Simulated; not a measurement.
# Sc3Os4Au4, a composed functional: a self-consistent calculation at fixed positions

Program: an electronic-structure code (development build), plane waves with its own PAW datasets. The cell is a stack of two films. It was generated, and needn't be a real material.

## Input

Lengths are in Å, energies in eV and positions fractional. Keys for the starting density, mixing and convergence are left out.

```yaml
crystal:
  lattice:
    - [3.096283, -0.042049, -0.012978]
    - [0.449701, 3.005614, 0.000442]
    - [-0.091203, 0.018046, 22.161003]
  atoms:
    - { symbol: Sc, position: [0.691515, 0.957862, 0.047117] }
    - { symbol: Sc, position: [0.164572, 0.488616, 0.145835] }
    - { symbol: Sc, position: [0.693791, 0.954787, 0.240127] }
    - { symbol: Os, position: [0.623241, 0.411543, 0.357507] }
    - { symbol: Os, position: [0.617942, 0.495196, 0.522751] }
    - { symbol: Os, position: [0.679061, 0.410628, 0.692564] }
    - { symbol: Os, position: [0.651904, 0.389404, 0.86371] }
    - { symbol: Au, position: [0.139648, 0.93206, 0.439529] }
    - { symbol: Au, position: [0.18696, 0.882799, 0.611201] }
    - { symbol: Au, position: [0.112109, 0.891459, 0.77673] }
    - { symbol: Au, position: [0.209441, 0.94966, 0.944601] }
kpoints:
  mp_grid: { grid: [6, 6, 1], shift: [0.0, 0.5, 0.0] }
magnetization:
  spin_polarized: false
scf:
  occupations: { method: fermi_dirac, width: 0.1078 }
  lower_state_search: "off"
hamiltonian:
  pseudopotentials: { kind: paw }
  xc: { exchange: { rpw86: 0.14, rpbe: 0.86 }, correlation: lyp }
basis:
  ecutwfc: 420
```

## Result

- Free energy: -104624.6361 eV per cell, -9511.3306 eV per atom (its zero depends on the PAW datasets)
- Energy extrapolated to zero smearing: -104624.3234 eV per cell
- Valence electrons: 173
- k-points at the start of the run: 18
- Spin: not polarised

Electrons near each atom are the smooth valence density's integral over a sphere (radii in Å: Sc 1.40, Os 1.40, Au 1.40). The spheres may overlap, only waves up to 11 Å⁻¹ are summed, and the values aren't ionic charges.

| Atom | Electrons |
|---|---|
| Sc 1 | 9.70 |
| Sc 2 | 9.79 |
| Sc 3 | 9.64 |
| Os 4 | 14.50 |
| Os 5 | 14.59 |
| Os 6 | 14.60 |
| Os 7 | 14.59 |
| Au 8 | 18.01 |
| Au 9 | 17.99 |
| Au 10 | 17.95 |
| Au 11 | 17.99 |

Long-wave Fourier components of the smooth valence density, as its integral over the cell times exp(-iG·r), in electrons:

| h k l | d, Å | Re | Im |
|---|---|---|---|
| 0 0 1 | 22.160 | -14.1 | 24.1 |
| 0 0 2 | 11.080 | 6.44 | 10.7 |
| 0 0 3 | 7.387 | -2.47 | -1.98 |
| 0 0 4 | 5.540 | -6.55 | 11.6 |
| 0 0 5 | 4.432 | 6.49 | 3.62 |
| 0 0 6 | 3.693 | -8.47 | 5.36 |
| 0 0 7 | 3.166 | -11.4 | -1.91 |
| 1 0 0 | 3.068 | 0.23 | -4.31 |
| 1 0 -1 | 3.043 | -7.02 | -7.50 |
| 1 0 1 | 3.036 | 11.4 | 6.09 |
| 0 1 0 | 3.011 | 14.0 | 11.0 |
| 0 1 1 | 2.985 | 5.00 | 0.52 |
| 0 1 -1 | 2.983 | 14.4 | -7.13 |
| 1 0 -2 | 2.963 | 0.48 | -9.07 |

This state isn't known to be the ground state.
